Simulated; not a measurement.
# Sn2Yb2, PBE: a self-consistent calculation at fixed positions

Program: an electronic-structure code (development build), plane waves with its own PAW datasets. The cell matches entry 1541076 of the Crystallography Open Database, at 1.021 times its volume per atom.

## Input

Lengths are in Å, energies in eV and positions fractional. Keys for the starting density, mixing and convergence are left out.

```yaml
crystal:
  lattice:
    - [4.994929, 0.0, 0.0]
    - [0.0, 4.994929, 0.0]
    - [0.0, 0.0, 4.430985]
  atoms:
    - { symbol: Sn, position: [0.0, 0.0, 0.0] }
    - { symbol: Sn, position: [0.5, 0.5, 0.0] }
    - { symbol: Yb, position: [0.0, 0.5, 0.5] }
    - { symbol: Yb, position: [0.5, 0.0, 0.5] }
kpoints:
  mp_grid: { grid: [4, 4, 4], shift: [0.0, 0.0, 0.5] }
magnetization:
  spin_polarized: false
scf:
  occupations: { method: fermi_dirac }
  lower_state_search: "off"
hamiltonian:
  pseudopotentials: { kind: paw }
  xc: pbe
basis:
  ecutwfc: 420
```

## Result

- Free energy: -39641.1130 eV per cell, -9910.2782 eV per atom (its zero depends on the PAW datasets)
- Energy extrapolated to zero smearing: -39641.0427 eV per cell
- Valence electrons: 76
- k-points at the start of the run: 12
- Spin: not polarised

Electrons near each atom are the smooth valence density's integral over a sphere (radii in Å: Sn 1.40, Yb 1.40). The spheres may overlap, only waves up to 11 Å⁻¹ are summed, and the values aren't ionic charges.

| Atom | Electrons |
|---|---|
| Sn 1 | 12.26 |
| Sn 2 | 12.26 |
| Yb 3 | 22.03 |
| Yb 4 | 22.03 |

Long-wave Fourier components of the smooth valence density, as its integral over the cell times exp(-iG·r), in electrons:

| h k l | d, Å | Re | Im |
|---|---|---|---|
| 0 0 1 | 4.431 | -18.0 | 0.00 |
| 1 1 0 | 3.532 | -17.2 | 0.00 |
| 1 -1 0 | 3.532 | -17.2 | 0.00 |
| 1 1 1 | 2.762 | 46.3 | 0.00 |
| 1 1 -1 | 2.762 | 46.3 | 0.00 |
| 1 -1 1 | 2.762 | 46.3 | 0.00 |
| 1 -1 -1 | 2.762 | 46.3 | 0.00 |
| 0 2 0 | 2.498 | 42.8 | 0.00 |
| 2 0 0 | 2.498 | 42.8 | 0.00 |
| 0 0 2 | 2.216 | 38.0 | 0.00 |
| 0 2 1 | 2.176 | -14.6 | 0.00 |
| 0 2 -1 | 2.176 | -14.6 | 0.00 |
| 2 0 1 | 2.176 | -14.6 | 0.00 |
| 2 0 -1 | 2.176 | -14.6 | 0.00 |

This state isn't known to be the ground state.
